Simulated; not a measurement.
# MgRh6As4, a composed functional: a self-consistent calculation at fixed positions

Program: an electronic-structure code (development build), plane waves with its own PAW datasets. The cell is strained, with displaced atoms. It was generated, and needn't be a real material.

## Input

Lengths are in Å, energies in eV and positions fractional. Keys for the starting density, mixing and convergence are left out.

```yaml
crystal:
  lattice:
    - [4.06653, 6.306184, -0.033796]
    - [-3.709795, 6.100223, -0.062925]
    - [0.01447, -0.02774, 3.581115]
  atoms:
    - { symbol: Mg, position: [0.965619, 0.044521, 0.009354] }
    - { symbol: Rh, position: [0.550321, 0.952016, 0.060065] }
    - { symbol: Rh, position: [0.921795, 0.538524, 0.973565] }
    - { symbol: Rh, position: [0.561079, 0.497277, 0.049321] }
    - { symbol: Rh, position: [0.187402, 0.644702, 0.48993] }
    - { symbol: Rh, position: [0.604726, 0.226324, 0.513935] }
    - { symbol: Rh, position: [0.196748, 0.203949, 0.488632] }
    - { symbol: As, position: [0.312087, 0.327596, 0.025139] }
    - { symbol: As, position: [0.800279, 0.420402, 0.568331] }
    - { symbol: As, position: [0.349192, 0.808422, 0.578743] }
    - { symbol: As, position: [0.801624, 0.822467, 0.47667] }
kpoints:
  mp_grid: { grid: [3, 3, 5], shift: [0.0, 0.0, 0.0] }
magnetization:
  spin_polarized: false
scf:
  occupations: { method: tetrahedron }
  lower_state_search: "off"
hamiltonian:
  pseudopotentials: { kind: paw }
  xc: { exchange: { slater: 0.54, rpbe: 0.46 }, correlation: vwn5 }
basis:
  ecutwfc: 420
```

## Result

- Free energy: -59423.2644 eV per cell, -5402.1149 eV per atom (its zero depends on the PAW datasets)
- Valence electrons: 172
- k-points at the start of the run: 23
- Spin: not polarised

Electrons near each atom are the smooth valence density's integral over a sphere (radii in Å: Mg 1.40, Rh 1.40, As 1.40). The spheres may overlap, only waves up to 11 Å⁻¹ are summed, and the values aren't ionic charges.

| Atom | Electrons |
|---|---|
| Mg 1 | 8.80 |
| Rh 2 | 16.42 |
| Rh 3 | 16.76 |
| Rh 4 | 16.53 |
| Rh 5 | 16.63 |
| Rh 6 | 16.51 |
| Rh 7 | 16.52 |
| As 8 | 14.64 |
| As 9 | 15.02 |
| As 10 | 14.65 |
| As 11 | 14.45 |

Long-wave Fourier components of the smooth valence density, as its integral over the cell times exp(-iG·r), in electrons:

| h k l | d, Å | Re | Im |
|---|---|---|---|
| 1 0 0 | 6.751 | -12.3 | 2.64 |
| 0 1 0 | 6.423 | -17.0 | -5.88 |
| 1 1 0 | 6.196 | -12.4 | 3.37 |
| 1 -1 0 | 3.884 | -6.80 | -9.68 |
| 2 1 0 | 3.733 | -7.66 | -4.82 |
| 0 0 1 | 3.581 | -13.8 | -0.70 |
| 1 2 0 | 3.566 | -9.93 | 9.30 |
| 2 0 0 | 3.376 | -11.9 | 1.36 |
| 0 2 0 | 3.212 | -0.81 | 9.93 |
| 1 0 -1 | 3.165 | -6.50 | 1.68 |
| 1 0 1 | 3.162 | -7.37 | 13.0 |
| 0 1 -1 | 3.148 | -5.64 | -1.36 |
| 1 1 -1 | 3.122 | -20.9 | -7.25 |
| 0 1 1 | 3.107 | -8.03 | -10.1 |

This state isn't known to be the ground state.
